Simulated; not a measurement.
# AgCoSb, a composed functional: a self-consistent calculation at fixed positions

Program: an electronic-structure code (development build), plane waves with its own PAW datasets. The cell is a known structure type with other elements put in, then strained and with its atoms displaced. It was generated, and needn't be a real material.

## Input

Lengths are in Å, energies in eV and positions fractional. Keys for the starting density, mixing and convergence are left out.

```yaml
crystal:
  lattice:
    - [-0.037426, 3.232147, 3.141937]
    - [3.212938, -0.039302, 3.143813]
    - [3.259639, 3.280724, -0.086003]
  atoms:
    - { symbol: Ag, position: [0.246914, 0.257203, 0.268291] }
    - { symbol: Co, position: [0.497786, 0.508372, 0.499545] }
    - { symbol: Sb, position: [0.978404, 0.018686, 0.000645] }
kpoints:
  mp_grid: { grid: [3, 3, 3], shift: [0, 0, 0] }
magnetization:
  spin_polarized: false
scf:
  occupations: { method: fermi_dirac }
hamiltonian:
  pseudopotentials: { kind: paw }
  xc: { exchange: pbe, correlation: pbe, exx: { coeff: 0.078 } }
basis:
  ecutwfc: 420
```

## Result

The hybrid ran on the mesh above. Its free energy and density were then corrected to a 5×5×5 mesh, by adding the change that a PBE run showed between the two meshes.

- Free energy: -19199.9049 eV per cell, -6399.9683 eV per atom (its zero depends on the PAW datasets)
- Valence electrons: 51
- k-points at the start of the run: 14
- Spin: not polarised

Electrons near each atom are the smooth valence density's integral over a sphere (radii in Å: Ag 1.40, Co 1.39, Sb 1.40). The spheres may overlap, only waves up to 11 Å⁻¹ are summed, and the values aren't ionic charges.

| Atom | Electrons |
|---|---|
| Ag 1 | 18.17 |
| Co 2 | 16.06 |
| Sb 3 | 12.98 |

Long-wave Fourier components of the smooth valence density, as its integral over the cell times exp(-iG·r), in electrons:

| h k l | d, Å | Re | Im |
|---|---|---|---|
| 0 0 1 | 3.810 | -5.14 | -14.5 |
| 0 1 0 | 3.736 | -4.20 | -14.9 |
| 1 0 0 | 3.734 | -3.32 | -13.2 |
| 1 1 1 | 3.675 | -1.51 | 14.8 |
| 1 0 1 | 3.275 | 9.14 | 2.74 |
| 0 1 1 | 3.254 | 9.22 | 0.35 |
| 1 1 0 | 3.184 | 9.03 | 0.00 |
| 0 1 -1 | 2.315 | 27.6 | -0.69 |
| 1 1 2 | 2.311 | 27.3 | -2.80 |
| 1 0 -1 | 2.306 | 27.4 | 2.39 |
| 1 -1 0 | 2.306 | 27.3 | 3.06 |
| 2 1 1 | 2.253 | 26.8 | -0.41 |
| 1 2 1 | 2.247 | 26.7 | -3.40 |
| 1 0 2 | 1.990 | -2.09 | 8.60 |

This state isn't known to be the ground state.
